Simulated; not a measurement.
# Te2Cd2Rb2, a composed functional: a self-consistent calculation at fixed positions

Program: an electronic-structure code (development build), plane waves with its own PAW datasets. The cell is a known structure type with other elements put in, then strained and with its atoms displaced. It was generated, and needn't be a real material.

## Input

Lengths are in Å, energies in eV and positions fractional. Keys for the starting density, mixing and convergence are left out.

```yaml
crystal:
  lattice:
    - [4.816366, 0.004631, -0.016174]
    - [0.004631, 4.844581, 0.006072]
    - [-0.029643, 0.011129, 8.876065]
  atoms:
    - { symbol: Te, position: [0.000523, 0.549243, 0.161251] }
    - { symbol: Te, position: [0.558799, 0.059236, 0.806214] }
    - { symbol: Cd, position: [0.017923, 0.995474, 0.995619] }
    - { symbol: Cd, position: [0.463136, 0.49702, 0.984536] }
    - { symbol: Rb, position: [0.013088, 0.522851, 0.645106] }
    - { symbol: Rb, position: [0.483499, 0.042992, 0.360218] }
kpoints:
  mp_grid: { grid: [4, 4, 2], shift: [0.0, 0.0, 0.0] }
magnetization:
  spin_polarized: false
scf:
  occupations: { method: fermi_dirac, width: 0.1011 }
  lower_state_search: "off"
hamiltonian:
  pseudopotentials: { kind: paw }
  xc: { exchange: r2scan, correlation: pbe }
basis:
  ecutwfc: 500
```

## Result

- Free energy: -37081.8061 eV per cell, -6180.3010 eV per atom (its zero depends on the PAW datasets)
- Energy extrapolated to zero smearing: -37081.7494 eV per cell
- Valence electrons: 90
- k-points at the start of the run: 20
- Spin: not polarised

Electrons near each atom are the smooth valence density's integral over a sphere (radii in Å: Te 1.40, Cd 1.40, Rb 1.40). The spheres may overlap, only waves up to 11 Å⁻¹ are summed, and the values aren't ionic charges.

| Atom | Electrons |
|---|---|
| Te 1 | 14.22 |
| Te 2 | 14.21 |
| Cd 3 | 18.82 |
| Cd 4 | 18.80 |
| Rb 5 | 7.49 |
| Rb 6 | 7.47 |

Long-wave Fourier components of the smooth valence density, as its integral over the cell times exp(-iG·r), in electrons:

| h k l | d, Å | Re | Im |
|---|---|---|---|
| 0 0 1 | 8.876 | 41.0 | 3.89 |
| 0 1 0 | 4.845 | -0.43 | -1.38 |
| 1 0 0 | 4.816 | 1.21 | -2.35 |
| 0 0 2 | 4.438 | 14.8 | 1.06 |
| 0 1 1 | 4.257 | 3.23 | 11.4 |
| 0 1 -1 | 4.248 | -7.58 | -9.23 |
| 1 0 -1 | 4.245 | 6.81 | 9.43 |
| 1 0 1 | 4.221 | -0.78 | -16.2 |
| 1 1 0 | 3.419 | 1.56 | 14.5 |
| 1 -1 0 | 3.412 | -1.04 | -4.19 |
| 0 1 2 | 3.276 | 4.64 | 23.2 |
| 1 0 -2 | 3.275 | 4.53 | 18.7 |
| 0 1 -2 | 3.268 | -9.35 | -19.9 |
| 1 0 2 | 3.253 | 1.38 | -33.2 |

This state isn't known to be the ground state.
